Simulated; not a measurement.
# Eu2N2Cl2CPb, PBE: a self-consistent calculation at fixed positions

Program: an electronic-structure code (development build), plane waves with its own PAW datasets. The cell is a crystal's, with a point defect. It was generated, and needn't be a real material.

## Input

Lengths are in Å, energies in eV and positions fractional. Keys for the starting density, mixing and convergence are left out.

```yaml
crystal:
  lattice:
    - [0.140916, 4.375619, 0.050424]
    - [5.3095, -2.027568, 0.09356]
    - [0.947942, -0.051764, -7.812283]
  atoms:
    - { symbol: Eu, position: [0.29844, 0.629119, 0.270999] }
    - { symbol: Eu, position: [0.657046, 0.352372, 0.718491] }
    - { symbol: "N", position: [0.135007, 0.247419, 0.553665] }
    - { symbol: "N", position: [0.869315, 0.768044, 0.444636] }
    - { symbol: Cl, position: [0.377165, 0.742622, 0.839047] }
    - { symbol: Cl, position: [0.618017, 0.267357, 0.145365] }
    - { symbol: C, position: [0.004592, 0.995756, 0.499272] }
    - { symbol: Pb, position: [0.874724, 0.811195, 0.993692] }
kpoints:
  mp_grid: { grid: [4, 4, 3], shift: [0.5, 0.0, 0.5] }
magnetization:
  spin_polarized: false
scf:
  occupations: { method: fermi_dirac }
  lower_state_search: "off"
hamiltonian:
  pseudopotentials: { kind: paw }
  xc: pbe
basis:
  ecutwfc: 420
```

## Result

- Free energy: -32607.8957 eV per cell, -4075.9870 eV per atom (its zero depends on the PAW datasets)
- Energy extrapolated to zero smearing: -32606.9967 eV per cell
- Valence electrons: 76
- k-points at the start of the run: 24
- Spin: not polarised

Electrons near each atom are the smooth valence density's integral over a sphere (radii in Å: Eu 1.40, N 1.02, Cl 1.28, C 1.06, Pb 1.40). The spheres may overlap, only waves up to 11 Å⁻¹ are summed, and the values aren't ionic charges.

| Atom | Electrons |
|---|---|
| Eu 1 | 14.71 |
| Eu 2 | 14.69 |
| N 3 | 4.85 |
| N 4 | 5.00 |
| Cl 5 | 6.31 |
| Cl 6 | 6.18 |
| C 7 | 4.22 |
| Pb 8 | 12.19 |

Long-wave Fourier components of the smooth valence density, as its integral over the cell times exp(-iG·r), in electrons:

| h k l | d, Å | Re | Im |
|---|---|---|---|
| 0 0 1 | 7.830 | 2.23 | 0.57 |
| 0 1 0 | 5.347 | -10.4 | 9.31 |
| 0 1 1 | 4.635 | 15.9 | 11.5 |
| 0 1 -1 | 4.224 | -10.3 | 8.07 |
| 1 0 0 | 4.138 | -1.94 | 5.34 |
| 1 -1 0 | 3.957 | 2.41 | -4.79 |
| 0 0 2 | 3.915 | -7.15 | -1.05 |
| 1 0 1 | 3.688 | -16.3 | 3.79 |
| 1 0 -1 | 3.630 | 9.94 | 8.83 |
| 1 -1 -1 | 3.613 | -14.6 | -4.77 |
| 1 -1 1 | 3.455 | 10.9 | -1.55 |
| 0 1 2 | 3.320 | 0.93 | 8.51 |
| 0 1 -2 | 3.019 | 33.5 | 5.38 |
| 1 0 2 | 2.871 | 25.6 | 8.73 |

This state isn't known to be the ground state.
